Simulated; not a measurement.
# P4Si2Mg2, BLYP: a self-consistent calculation at fixed positions

Program: an electronic-structure code (development build), plane waves with its own PAW datasets. The cell is strained, with displaced atoms. It was generated, and needn't be a real material.

## Input

Lengths are in Å, energies in eV and positions fractional. Keys for the starting density, mixing and convergence are left out.

```yaml
crystal:
  lattice:
    - [0.002729, 5.608507, -0.00396]
    - [5.607678, 0.002729, 0.004096]
    - [2.801594, 2.809108, -4.940077]
  atoms:
    - { symbol: P, position: [0.696618, 0.112274, 0.213289] }
    - { symbol: P, position: [0.898018, 0.941535, 0.752635] }
    - { symbol: P, position: [0.113375, 0.629067, 0.230536] }
    - { symbol: P, position: [0.345708, 0.322188, 0.808237] }
    - { symbol: Si, position: [0.002641, 0.955521, 0.008985] }
    - { symbol: Si, position: [0.781798, 0.270795, 0.486404] }
    - { symbol: Mg, position: [0.250917, 0.804969, 0.470347] }
    - { symbol: Mg, position: [0.506788, 0.49246, 0.011357] }
kpoints:
  mp_grid: { grid: [4, 4, 4], shift: [0.0, 0.0, 0.0] }
magnetization:
  spin_polarized: false
scf:
  occupations: { method: fermi_dirac, width: 0.0322 }
  lower_state_search: "off"
hamiltonian:
  pseudopotentials: { kind: paw }
  xc: blyp
basis:
  ecutwfc: 420
```

## Result

- Free energy: -8172.8992 eV per cell, -1021.6124 eV per atom (its zero depends on the PAW datasets)
- Energy extrapolated to zero smearing: -8172.8992 eV per cell
- Valence electrons: 48
- k-points at the start of the run: 36
- Spin: not polarised

Electrons near each atom are the smooth valence density's integral over a sphere (radii in Å: P 1.39, Si 1.40, Mg 1.40). The spheres may overlap, only waves up to 11 Å⁻¹ are summed, and the values aren't ionic charges.

| Atom | Electrons |
|---|---|
| P 1 | 4.85 |
| P 2 | 5.08 |
| P 3 | 5.10 |
| P 4 | 4.65 |
| Si 5 | 4.43 |
| Si 6 | 3.58 |
| Mg 7 | 9.16 |
| Mg 8 | 9.25 |

Long-wave Fourier components of the smooth valence density, as its integral over the cell times exp(-iG·r), in electrons:

| h k l | d, Å | Re | Im |
|---|---|---|---|
| 0 0 1 | 4.940 | 2.72 | -2.55 |
| 1 0 1 | 4.880 | -6.79 | 5.66 |
| 0 1 0 | 4.880 | -1.57 | 4.20 |
| 1 0 0 | 4.875 | -3.29 | -5.57 |
| 0 1 1 | 4.874 | -5.50 | -4.97 |
| 1 1 1 | 3.967 | 0.57 | 2.90 |
| 1 -1 0 | 3.964 | 0.60 | -2.25 |
| 1 -1 1 | 3.095 | 16.2 | 9.77 |
| 1 1 0 | 3.093 | 16.9 | 4.96 |
| 1 1 2 | 3.093 | 15.9 | -8.51 |
| 1 -1 -1 | 3.088 | 16.1 | -6.95 |
| 1 0 2 | 2.842 | -3.70 | -5.42 |
| 0 1 -1 | 2.842 | -10.5 | -7.13 |
| 1 0 -1 | 2.838 | -6.00 | 5.82 |

This state isn't known to be the ground state.
